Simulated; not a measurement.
# Pd2H8Rb4, a composed functional: a self-consistent calculation at fixed positions

Program: an electronic-structure code (development build), plane waves with its own PAW datasets. The cell is strained, with displaced atoms. It was generated, and needn't be a real material.

## Input

Lengths are in Å, energies in eV and positions fractional. Keys for the starting density, mixing and convergence are left out.

```yaml
crystal:
  lattice:
    - [5.696762, 0.005564, 0.007967]
    - [0.005564, 5.652586, 0.007259]
    - [0.011615, 0.010583, 8.274538]
  atoms:
    - { symbol: Pd, position: [0.0226, 0.998516, 0.005716] }
    - { symbol: Pd, position: [0.494583, 0.482211, 0.506318] }
    - { symbol: H, position: [0.200696, 0.221846, 0.986462] }
    - { symbol: H, position: [0.290354, 0.703316, 0.500381] }
    - { symbol: H, position: [0.781815, 0.797159, 0.982538] }
    - { symbol: H, position: [0.702363, 0.28772, 0.498507] }
    - { symbol: H, position: [0.990256, 0.005179, 0.197185] }
    - { symbol: H, position: [0.497435, 0.471191, 0.692697] }
    - { symbol: H, position: [0.530088, 0.509456, 0.30907] }
    - { symbol: H, position: [0.984199, 0.998846, 0.794447] }
    - { symbol: Rb, position: [0.977209, 0.512683, 0.242628] }
    - { symbol: Rb, position: [0.989892, 0.489227, 0.746045] }
    - { symbol: Rb, position: [0.495187, 0.001766, 0.245486] }
    - { symbol: Rb, position: [0.504559, 0.986125, 0.757257] }
kpoints:
  mp_grid: { grid: [3, 3, 2], shift: [0.0, 0.0, 0.0] }
magnetization:
  spin_polarized: false
scf:
  occupations: { method: tetrahedron }
  lower_state_search: "off"
hamiltonian:
  pseudopotentials: { kind: paw }
  xc: { exchange: r2scan, correlation: pbe }
basis:
  ecutwfc: 500
```

## Result

- Free energy: -27213.3243 eV per cell, -1943.8089 eV per atom (its zero depends on the PAW datasets)
- Valence electrons: 80
- k-points at the start of the run: 10
- Spin: not polarised

Electrons near each atom are the smooth valence density's integral over a sphere (radii in Å: Pd 1.40, H 0.66, Rb 1.40). The spheres may overlap, only waves up to 11 Å⁻¹ are summed, and the values aren't ionic charges.

| Atom | Electrons |
|---|---|
| Pd 1 | 17.62 |
| Pd 2 | 17.78 |
| H 3 | 0.70 |
| H 4 | 0.67 |
| H 5 | 0.65 |
| H 6 | 0.71 |
| H 7 | 0.72 |
| H 8 | 0.76 |
| H 9 | 0.71 |
| H 10 | 0.66 |
| Rb 11 | 7.49 |
| Rb 12 | 7.49 |
| Rb 13 | 7.49 |
| Rb 14 | 7.50 |

Long-wave Fourier components of the smooth valence density, as its integral over the cell times exp(-iG·r), in electrons:

| h k l | d, Å | Re | Im |
|---|---|---|---|
| 0 0 1 | 8.274 | 0.60 | 0.28 |
| 1 0 0 | 5.697 | -0.27 | -1.06 |
| 0 1 0 | 5.653 | 0.06 | -1.19 |
| 1 0 1 | 4.698 | 31.9 | -2.54 |
| 1 0 -1 | 4.686 | 31.5 | -0.51 |
| 0 1 1 | 4.673 | 32.8 | 0.78 |
| 0 1 -1 | 4.662 | 31.8 | 2.95 |
| 0 0 2 | 4.137 | 5.95 | -2.53 |
| 1 1 0 | 4.016 | 9.04 | -1.19 |
| 1 -1 0 | 4.009 | 9.29 | -3.90 |
| 1 1 1 | 3.619 | -3.90 | -3.77 |
| 1 1 -1 | 3.608 | -3.85 | -3.69 |
| 1 -1 1 | 3.608 | 0.61 | -0.56 |
| 1 -1 -1 | 3.607 | 4.55 | -0.79 |

This state isn't known to be the ground state.
